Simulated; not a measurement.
# NClSr2, PBE: a self-consistent calculation at fixed positions

Program: an electronic-structure code (development build), plane waves with its own PAW datasets. The cell is strained, with displaced atoms. It was generated, and needn't be a real material.

## Input

Lengths are in Å, energies in eV and positions fractional. Keys for the starting density, mixing and convergence are left out.

```yaml
crystal:
  lattice:
    - [2.002687, 3.270047, -0.008412]
    - [-1.957069, 3.243709, 0.008349]
    - [-0.045232, -2.171318, 6.89676]
  atoms:
    - { symbol: "N", position: [0.51685, 0.492989, 0.506098] }
    - { symbol: Cl, position: [0.014917, 0.978113, 0.997957] }
    - { symbol: Sr, position: [0.251984, 0.205914, 0.675091] }
    - { symbol: Sr, position: [0.767034, 0.76664, 0.310676] }
kpoints:
  mp_grid: { grid: [5, 5, 3], shift: [0.5, 0.5, 0.0] }
magnetization:
  spin_polarized: false
scf:
  occupations: { method: fermi_dirac }
  lower_state_search: "off"
hamiltonian:
  pseudopotentials: { kind: paw }
  xc: pbe
basis:
  ecutwfc: 420
```

## Result

- Free energy: -8557.4571 eV per cell, -2139.3643 eV per atom (its zero depends on the PAW datasets)
- Energy extrapolated to zero smearing: -8557.4571 eV per cell
- Valence electrons: 32
- k-points at the start of the run: 38
- Spin: not polarised

Electrons near each atom are the smooth valence density's integral over a sphere (radii in Å: N 1.02, Cl 1.28, Sr 1.40). The spheres may overlap, only waves up to 11 Å⁻¹ are summed, and the values aren't ionic charges.

| Atom | Electrons |
|---|---|
| N 1 | 4.75 |
| Cl 2 | 6.25 |
| Sr 3 | 8.20 |
| Sr 4 | 8.16 |

Long-wave Fourier components of the smooth valence density, as its integral over the cell times exp(-iG·r), in electrons:

| h k l | d, Å | Re | Im |
|---|---|---|---|
| 0 0 1 | 6.897 | -5.63 | -0.02 |
| 0 0 2 | 3.448 | 1.11 | -0.85 |
| 1 0 0 | 3.355 | 0.62 | 0.00 |
| 0 1 0 | 3.323 | 2.04 | 0.55 |
| 1 0 -1 | 3.240 | -1.68 | 0.31 |
| 1 1 -1 | 3.217 | 1.91 | 0.19 |
| 0 1 -1 | 3.191 | -2.15 | 0.39 |
| 1 1 0 | 3.106 | -2.07 | -0.32 |
| 1 0 1 | 2.834 | 14.4 | -0.87 |
| 0 1 1 | 2.829 | 13.7 | 1.44 |
| 1 1 -2 | 2.756 | 13.3 | -0.33 |
| 1 0 -2 | 2.638 | 5.36 | -1.07 |
| 0 1 -2 | 2.600 | 4.47 | -0.05 |
| 1 1 1 | 2.559 | 4.37 | 0.76 |

This state isn't known to be the ground state.
